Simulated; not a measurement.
# EuBTe2, a composed functional: a self-consistent calculation at fixed positions

Program: an electronic-structure code (development build), plane waves with its own PAW datasets. The cell is a known structure type with other elements put in, at an estimated volume. It was generated, and needn't be a real material.

## Input

Lengths are in Å, energies in eV and positions fractional. Keys for the starting density, mixing and convergence are left out.

```yaml
crystal:
  lattice:
    - [4.2925382, 0.0, 0.0]
    - [-2.14626961, 3.71744976, 0.0]
    - [-2.14626961, 1.23914958, 7.79309209]
  atoms:
    - { symbol: Eu, position: [0.0, 0.0, 0.0] }
    - { symbol: B, position: [0.5, 0.5, 0.5] }
    - { symbol: Te, position: [0.26396, 0.73604, 0.79188] }
    - { symbol: Te, position: [0.73604, 0.26396, 0.20812] }
kpoints:
  mp_grid: { grid: [5, 5, 3], shift: [0.0, 0.0, 0.0] }
magnetization:
  spin_polarized: false
scf:
  occupations: { method: fermi_dirac }
  lower_state_search: "off"
hamiltonian:
  pseudopotentials: { kind: paw }
  xc: { exchange: pbe, correlation: pbe }
basis:
  ecutwfc: 420
```

## Result

- Free energy: -22874.2974 eV per cell, -5718.5744 eV per atom (its zero depends on the PAW datasets)
- Energy extrapolated to zero smearing: -22873.8841 eV per cell
- Valence electrons: 52
- k-points at the start of the run: 24
- Spin: not polarised

Electrons near each atom are the smooth valence density's integral over a sphere (radii in Å: Eu 1.40, B 1.15, Te 1.40). The spheres may overlap, only waves up to 11 Å⁻¹ are summed, and the values aren't ionic charges.

| Atom | Electrons |
|---|---|
| Eu 1 | 14.88 |
| B 2 | 1.82 |
| Te 3 | 14.17 |
| Te 4 | 14.17 |

Long-wave Fourier components of the smooth valence density, as its integral over the cell times exp(-iG·r), in electrons:

| h k l | d, Å | Re | Im |
|---|---|---|---|
| 0 0 1 | 7.793 | 20.3 | 0.00 |
| 0 0 2 | 3.897 | -6.36 | 0.00 |
| 1 0 0 | 3.671 | 7.77 | 0.00 |
| 1 -1 -1 | 3.671 | 7.77 | 0.00 |
| 0 1 0 | 3.671 | 7.77 | 0.00 |
| 0 1 1 | 3.543 | -8.70 | 0.00 |
| 1 0 -1 | 3.543 | -8.70 | 0.00 |
| 1 -1 0 | 3.543 | -8.70 | 0.00 |
| 1 0 1 | 3.137 | 29.5 | 0.00 |
| 1 -1 -2 | 3.137 | 29.5 | 0.00 |
| 0 1 -1 | 3.137 | 29.5 | 0.00 |
| 0 1 2 | 2.910 | 0.49 | 0.00 |
| 1 0 -2 | 2.910 | 0.49 | 0.00 |
| 1 -1 1 | 2.910 | 0.49 | 0.00 |

This state isn't known to be the ground state.
